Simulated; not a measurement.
# I4C2H4Yb2Ni4Ge4, PBE: a self-consistent calculation at fixed positions

Program: an electronic-structure code (development build), plane waves with its own PAW datasets. The cell is a stack of two films. It was generated, and needn't be a real material.

## Input

Lengths are in Å, energies in eV and positions fractional. Keys for the starting density, mixing and convergence are left out.

```yaml
crystal:
  lattice:
    - [5.049975, 0.024423, -0.142649]
    - [-1.643719, -3.88491, 0.116748]
    - [-0.570993, -0.366767, 20.582272]
  atoms:
    - { symbol: I, position: [0.92576, 0.372902, 0.116922] }
    - { symbol: I, position: [0.421492, 0.897404, 0.423193] }
    - { symbol: I, position: [0.436365, 0.905569, 0.256296] }
    - { symbol: I, position: [0.916051, 0.385245, 0.556759] }
    - { symbol: C, position: [0.667634, 0.145724, 0.038877] }
    - { symbol: C, position: [0.144048, 0.650923, 0.336598] }
    - { symbol: H, position: [0.646609, 0.913748, 0.042276] }
    - { symbol: H, position: [0.16079, 0.391581, 0.340168] }
    - { symbol: H, position: [0.430552, 0.113639, 0.040423] }
    - { symbol: H, position: [0.922672, 0.615001, 0.342746] }
    - { symbol: Yb, position: [0.131859, 0.675903, 0.730774] }
    - { symbol: Yb, position: [0.401184, 0.857259, 0.939265] }
    - { symbol: Ni, position: [0.531012, 0.3861, 0.686919] }
    - { symbol: Ni, position: [0.815874, 0.540083, 0.881737] }
    - { symbol: Ni, position: [0.674665, 0.932731, 0.785226] }
    - { symbol: Ni, position: [0.990107, 0.137621, 0.980813] }
    - { symbol: Ge, position: [0.178069, 0.220053, 0.606122] }
    - { symbol: Ge, position: [0.481228, 0.392082, 0.802831] }
    - { symbol: Ge, position: [0.769813, 0.995577, 0.661727] }
    - { symbol: Ge, position: [0.027378, 0.124936, 0.856249] }
kpoints:
  mp_grid: { grid: [4, 5, 1], shift: [0.0, 0.5, 0.0] }
magnetization:
  spin_polarized: false
scf:
  occupations: { method: fermi_dirac }
  lower_state_search: "off"
hamiltonian:
  pseudopotentials: { kind: paw }
  xc: pbe
basis:
  ecutwfc: 420
```

## Result

- Free energy: -98738.0190 eV per cell, -4936.9010 eV per atom (its zero depends on the PAW datasets)
- Energy extrapolated to zero smearing: -98737.8350 eV per cell
- Valence electrons: 256
- k-points at the start of the run: 11
- Spin: not polarised

Electrons near each atom are the smooth valence density's integral over a sphere (radii in Å: I 1.40, C 1.06, H 0.66, Yb 1.40, Ni 1.38, Ge 1.40). The spheres may overlap, only waves up to 11 Å⁻¹ are summed, and the values aren't ionic charges.

| Atom | Electrons |
|---|---|
| I 1 | 15.17 |
| I 2 | 15.08 |
| I 3 | 15.07 |
| I 4 | 15.69 |
| C 5 | 4.39 |
| C 6 | 4.03 |
| H 7 | 1.10 |
| H 8 | 0.83 |
| H 9 | 0.80 |
| H 10 | 0.86 |
| Yb 11 | 22.09 |
| Yb 12 | 22.03 |
| Ni 13 | 17.83 |
| Ni 14 | 17.77 |
| Ni 15 | 18.11 |
| Ni 16 | 17.49 |
| Ge 17 | 14.10 |
| Ge 18 | 13.57 |
| Ge 19 | 13.28 |
| Ge 20 | 13.34 |

Long-wave Fourier components of the smooth valence density, as its integral over the cell times exp(-iG·r), in electrons:

| h k l | d, Å | Re | Im |
|---|---|---|---|
| 0 0 1 | 20.548 | 25.9 | 88.5 |
| 0 0 2 | 10.274 | -22.6 | 13.7 |
| 0 0 3 | 6.849 | 16.3 | 7.31 |
| 0 0 4 | 5.137 | -1.42 | 17.3 |
| 1 0 0 | 4.639 | 2.73 | 5.63 |
| 1 0 -1 | 4.562 | 27.5 | 7.15 |
| 1 0 1 | 4.489 | -4.67 | 19.7 |
| 1 0 -2 | 4.289 | 18.6 | 21.5 |
| 1 0 2 | 4.170 | 34.3 | -24.9 |
| 0 0 5 | 4.110 | -3.25 | 7.99 |
| 1 0 -3 | 3.909 | -14.1 | -31.2 |
| 0 1 0 | 3.875 | 15.4 | -8.05 |
| 0 1 1 | 3.833 | 17.9 | -11.5 |
| 1 -1 0 | 3.797 | -43.0 | 24.9 |

This state isn't known to be the ground state.
